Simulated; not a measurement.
# Os2Ge2Ba3, PBE: a self-consistent calculation at fixed positions

Program: an electronic-structure code (development build), plane waves with its own PAW datasets. The cell is a known structure type with other elements put in, then strained and with its atoms displaced. It was generated, and needn't be a real material.

## Input

Lengths are in Å, energies in eV and positions fractional. Keys for the starting density, mixing and convergence are left out.

```yaml
crystal:
  lattice:
    - [0.004768, -0.103267, 4.807996]
    - [4.35094, 0.037735, 0.004188]
    - [2.257831, 10.463716, -2.605614]
  atoms:
    - { symbol: Os, position: [0.428131, 0.04722, 0.880195] }
    - { symbol: Os, position: [0.570716, 0.937263, 0.124132] }
    - { symbol: Ge, position: [0.361388, 0.63836, 0.727766] }
    - { symbol: Ge, position: [0.648997, 0.371066, 0.270975] }
    - { symbol: Ba, position: [0.016005, 0.505387, 0.005442] }
    - { symbol: Ba, position: [0.168618, 0.816715, 0.363318] }
    - { symbol: Ba, position: [0.818838, 0.188003, 0.634056] }
kpoints:
  mp_grid: { grid: [4, 4, 2], shift: [0.0, 0.5, 0.5] }
magnetization:
  spin_polarized: false
scf:
  occupations: { method: fermi_dirac }
  lower_state_search: "off"
hamiltonian:
  pseudopotentials: { kind: paw }
  xc: pbe
basis:
  ecutwfc: 420
```

## Result

- Free energy: -49207.2640 eV per cell, -7029.6091 eV per atom (its zero depends on the PAW datasets)
- Energy extrapolated to zero smearing: -49207.1270 eV per cell
- Valence electrons: 90
- k-points at the start of the run: 16
- Spin: not polarised

Electrons near each atom are the smooth valence density's integral over a sphere (radii in Å: Os 1.40, Ge 1.40, Ba 1.40). The spheres may overlap, only waves up to 11 Å⁻¹ are summed, and the values aren't ionic charges.

| Atom | Electrons |
|---|---|
| Os 1 | 14.65 |
| Os 2 | 14.69 |
| Ge 3 | 12.86 |
| Ge 4 | 12.91 |
| Ba 5 | 7.40 |
| Ba 6 | 7.40 |
| Ba 7 | 7.38 |

Long-wave Fourier components of the smooth valence density, as its integral over the cell times exp(-iG·r), in electrons:

| h k l | d, Å | Re | Im |
|---|---|---|---|
| 0 0 1 | 10.385 | 15.5 | -0.72 |
| 0 0 2 | 5.193 | -17.7 | -0.69 |
| 1 0 -1 | 4.724 | -29.7 | -0.08 |
| 1 0 0 | 4.640 | -25.5 | 0.00 |
| 0 1 1 | 4.273 | 6.33 | 1.51 |
| 0 1 0 | 4.244 | 6.06 | 1.69 |
| 1 0 -2 | 4.026 | 2.74 | -1.48 |
| 1 0 1 | 3.874 | 6.49 | -1.61 |
| 0 1 2 | 3.712 | 12.5 | 0.26 |
| 0 1 -1 | 3.656 | 13.8 | 0.21 |
| 0 0 3 | 3.462 | 6.06 | 0.40 |
| 1 1 0 | 3.229 | 4.77 | -1.59 |
| 1 -1 -1 | 3.221 | 4.69 | 0.94 |
| 1 0 -3 | 3.208 | 25.4 | -0.06 |

This state isn't known to be the ground state.
